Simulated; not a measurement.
# La3Ge7, r2SCAN: a self-consistent calculation at fixed positions

Program: an electronic-structure code (development build), plane waves with its own PAW datasets. The cell is a known structure type with other elements put in, then strained and with its atoms displaced. It was generated, and needn't be a real material.

## Input

Lengths are in Å, energies in eV and positions fractional. Keys for the starting density, mixing and convergence are left out.

```yaml
crystal:
  lattice:
    - [4.494177, -0.05963, 0.166508]
    - [2.417135, -12.169206, 0.388204]
    - [-0.169735, 0.109009, -4.16767]
  atoms:
    - { symbol: La, position: [0.997071, 0.00353, 0.996503] }
    - { symbol: La, position: [0.194134, 0.623238, 0.013496] }
    - { symbol: La, position: [0.796404, 0.365247, 0.998444] }
    - { symbol: Ge, position: [0.496329, 0.004115, 0.498188] }
    - { symbol: Ge, position: [0.396014, 0.191194, 0.982668] }
    - { symbol: Ge, position: [0.595474, 0.813449, 0.991331] }
    - { symbol: Ge, position: [0.07856, 0.804462, 0.484323] }
    - { symbol: Ge, position: [0.870004, 0.197678, 0.496735] }
    - { symbol: Ge, position: [0.287751, 0.423665, 0.49272] }
    - { symbol: Ge, position: [0.714149, 0.571947, 0.498271] }
kpoints:
  mp_grid: { grid: [4, 2, 4], shift: [0.5, 0.5, 0.5] }
magnetization:
  spin_polarized: false
scf:
  occupations: { method: fermi_dirac, width: 0.1205 }
  lower_state_search: "off"
hamiltonian:
  pseudopotentials: { kind: paw }
  xc: r2scan
basis:
  ecutwfc: 500
```

## Result

- Free energy: -48918.6530 eV per cell, -4891.8653 eV per atom (its zero depends on the PAW datasets)
- Energy extrapolated to zero smearing: -48918.5457 eV per cell
- Valence electrons: 131
- k-points at the start of the run: 16
- Spin: not polarised

Electrons near each atom are the smooth valence density's integral over a sphere (radii in Å: La 1.40, Ge 1.40). The spheres may overlap, only waves up to 11 Å⁻¹ are summed, and the values aren't ionic charges.

| Atom | Electrons |
|---|---|
| La 1 | 8.35 |
| La 2 | 8.32 |
| La 3 | 8.35 |
| Ge 4 | 12.82 |
| Ge 5 | 12.77 |
| Ge 6 | 12.74 |
| Ge 7 | 12.82 |
| Ge 8 | 12.87 |
| Ge 9 | 12.89 |
| Ge 10 | 12.88 |

Long-wave Fourier components of the smooth valence density, as its integral over the cell times exp(-iG·r), in electrons:

| h k l | d, Å | Re | Im |
|---|---|---|---|
| 0 1 0 | 12.125 | 4.57 | -1.64 |
| 0 2 0 | 6.062 | -2.75 | 0.13 |
| 1 1 0 | 4.427 | -4.53 | 3.10 |
| 1 0 0 | 4.389 | -6.69 | 2.47 |
| 0 0 1 | 4.155 | -15.3 | -0.60 |
| 0 3 0 | 4.042 | -16.7 | 0.85 |
| 0 1 -1 | 3.992 | 5.92 | -1.01 |
| 1 2 0 | 3.961 | -3.54 | -1.52 |
| 1 -1 0 | 3.881 | -3.00 | -1.46 |
| 0 1 1 | 3.872 | 9.06 | 1.21 |
| 0 2 -1 | 3.510 | -17.8 | 0.90 |
| 0 2 1 | 3.350 | -16.2 | -0.38 |
| 1 3 0 | 3.332 | -16.7 | -2.42 |
| 1 -2 0 | 3.253 | -15.8 | -2.61 |

This state isn't known to be the ground state.
